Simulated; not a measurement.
# YSi12, PBE: a self-consistent calculation at fixed positions

Program: an electronic-structure code (development build), plane waves with its own PAW datasets. The cell is a known structure type with other elements put in, then strained and with its atoms displaced. It was generated, and needn't be a real material.

## Input

Lengths are in Å, energies in eV and positions fractional. Keys for the starting density, mixing and convergence are left out.

```yaml
crystal:
  lattice:
    - [0.064652, 4.711748, 4.943514]
    - [4.819529, -0.036393, 5.044559]
    - [4.86469, 4.857954, -0.081554]
  atoms:
    - { symbol: "Y", position: [0.996019, 0.010025, 0.999564] }
    - { symbol: Si, position: [0.850574, 0.493437, 0.508528] }
    - { symbol: Si, position: [0.842458, 0.497325, 0.155712] }
    - { symbol: Si, position: [0.499733, 0.845184, 0.155522] }
    - { symbol: Si, position: [0.497612, 0.8414, 0.499932] }
    - { symbol: Si, position: [0.15412, 0.503014, 0.502869] }
    - { symbol: Si, position: [0.49385, 0.163863, 0.497055] }
    - { symbol: Si, position: [0.494914, 0.159739, 0.842286] }
    - { symbol: Si, position: [0.163167, 0.493903, 0.837392] }
    - { symbol: Si, position: [0.163771, 0.841125, 0.496382] }
    - { symbol: Si, position: [0.510998, 0.493724, 0.844874] }
    - { symbol: Si, position: [0.497586, 0.499739, 0.158933] }
    - { symbol: Si, position: [0.829317, 0.160347, 0.498846] }
kpoints:
  mp_grid: { grid: [3, 3, 3], shift: [0.5, 0.5, 0.5] }
magnetization:
  spin_polarized: false
scf:
  occupations: { method: fermi_dirac }
  lower_state_search: "off"
hamiltonian:
  pseudopotentials: { kind: paw }
  xc: pbe
basis:
  ecutwfc: 420
```

## Result

- Free energy: -11470.2432 eV per cell, -882.3264 eV per atom (its zero depends on the PAW datasets)
- Energy extrapolated to zero smearing: -11470.1273 eV per cell
- Valence electrons: 59
- k-points at the start of the run: 14
- Spin: not polarised

Electrons near each atom are the smooth valence density's integral over a sphere (radii in Å: Y 1.40, Si 1.40). The spheres may overlap, only waves up to 11 Å⁻¹ are summed, and the values aren't ionic charges.

| Atom | Electrons |
|---|---|
| Y 1 | 8.59 |
| Si 2 | 3.87 |
| Si 3 | 3.79 |
| Si 4 | 3.83 |
| Si 5 | 3.82 |
| Si 6 | 4.01 |
| Si 7 | 3.90 |
| Si 8 | 3.89 |
| Si 9 | 3.88 |
| Si 10 | 3.83 |
| Si 11 | 3.82 |
| Si 12 | 3.86 |
| Si 13 | 3.82 |

Long-wave Fourier components of the smooth valence density, as its integral over the cell times exp(-iG·r), in electrons:

| h k l | d, Å | Re | Im |
|---|---|---|---|
| 0 0 1 | 5.739 | 0.78 | 0.15 |
| 0 1 0 | 5.664 | 0.60 | -1.00 |
| 1 1 1 | 5.615 | 1.03 | -0.84 |
| 1 0 0 | 5.513 | 0.60 | 0.08 |
| 1 1 0 | 5.032 | 6.77 | -0.30 |
| 0 1 1 | 4.809 | 6.93 | -0.81 |
| 1 0 1 | 4.800 | 6.48 | 0.54 |
| 0 1 -1 | 3.539 | 0.92 | -0.22 |
| 1 2 1 | 3.485 | 0.70 | -0.41 |
| 1 0 -1 | 3.469 | 1.05 | 0.20 |
| 1 1 2 | 3.437 | 1.02 | -0.05 |
| 2 1 1 | 3.410 | 1.32 | -0.02 |
| 1 -1 0 | 3.359 | 0.89 | 0.35 |
| 1 1 -1 | 3.043 | 8.38 | -0.19 |

This state isn't known to be the ground state.
